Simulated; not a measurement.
# CH3F, r2SCAN: a self-consistent calculation at fixed positions

Program: an electronic-structure code (development build), plane waves with its own PAW datasets. The system is an isolated atom, molecule or cluster in a periodic box.

## Input

Lengths are in Å, energies in eV and positions fractional. Keys for the starting density, mixing and convergence are left out.

```yaml
crystal:
  lattice:
    - [10.576706, 0.0, 0.0]
    - [0.0, 10.785512, 0.0]
    - [0.0, 0.0, 10.605393]
  atoms:
    - { symbol: C, position: [0.526010439, 0.51576183, 0.489642571], spin: 0.5 }
    - { symbol: H, position: [0.42853585, 0.515400943, 0.501211956] }
    - { symbol: F, position: [0.56611981, 0.40868223, 0.444304623], spin: 0.5 }
    - { symbol: H, position: [0.551517504, 0.59131777, 0.422605227] }
    - { symbol: H, position: [0.57146415, 0.537019685, 0.577394773] }
kpoints:
  mp_grid: { grid: [1, 1, 1], shift: [0.0, 0.0, 0.0] }
magnetization:
  spin_polarized: true
scf:
  occupations: { method: gaussian, width: 0.0667 }
hamiltonian:
  pseudopotentials: { kind: paw }
  xc: r2scan
basis:
  ecutwfc: 500
total_charge: 1
```

## Result

- Free energy: -1098.4999 eV per cell, -219.7000 eV per atom (its zero depends on the PAW datasets)
- Energy extrapolated to zero smearing: -1098.4999 eV per cell
- Valence electrons: 13
- k-points at the start of the run: 1
- Spin: collinear
- Total spin moment of the cell: about 1.0 μB

Electrons near each atom are the smooth valence density's integral over a sphere (radii in Å: C 1.06, H 0.66, F 0.96). The spheres may overlap, only waves up to 11 Å⁻¹ are summed, and the values aren't ionic charges. The spin moments are the program's own, from other spheres that don't overlap.

| Atom | Electrons | Spin moment, μB |
|---|---|---|
| C 1 | 5.00 | 0.05 |
| H 2 | 0.93 | 0.01 |
| F 3 | 6.68 | 0.35 |
| H 4 | 0.71 | 0.14 |
| H 5 | 0.84 | 0.06 |

Long-wave Fourier components of the smooth valence density, as its integral over the cell times exp(-iG·r), in electrons:

| h k l | d, Å | Re | Im |
|---|---|---|---|
| 0 1 0 | 10.786 | -11.4 | -2.63 |
| 0 0 1 | 10.605 | -12.1 | -2.49 |
| 1 0 0 | 10.577 | -11.8 | 3.50 |
| 0 1 1 | 7.562 | 9.51 | 4.46 |
| 0 1 -1 | 7.562 | 11.7 | 0.37 |
| 1 1 0 | 7.552 | 11.6 | -0.63 |
| 1 -1 0 | 7.552 | 9.19 | -5.27 |
| 1 0 1 | 7.489 | 11.9 | -0.94 |
| 1 0 -1 | 7.489 | 10.1 | -5.45 |
| 1 1 1 | 6.152 | -10.5 | -1.75 |
| 1 1 -1 | 6.152 | -11.1 | 2.87 |
| 1 -1 1 | 6.152 | -10.3 | 3.44 |
| 1 -1 -1 | 6.152 | -6.84 | 6.22 |
| 0 2 0 | 5.393 | 7.45 | 4.00 |

This state isn't known to be the ground state.
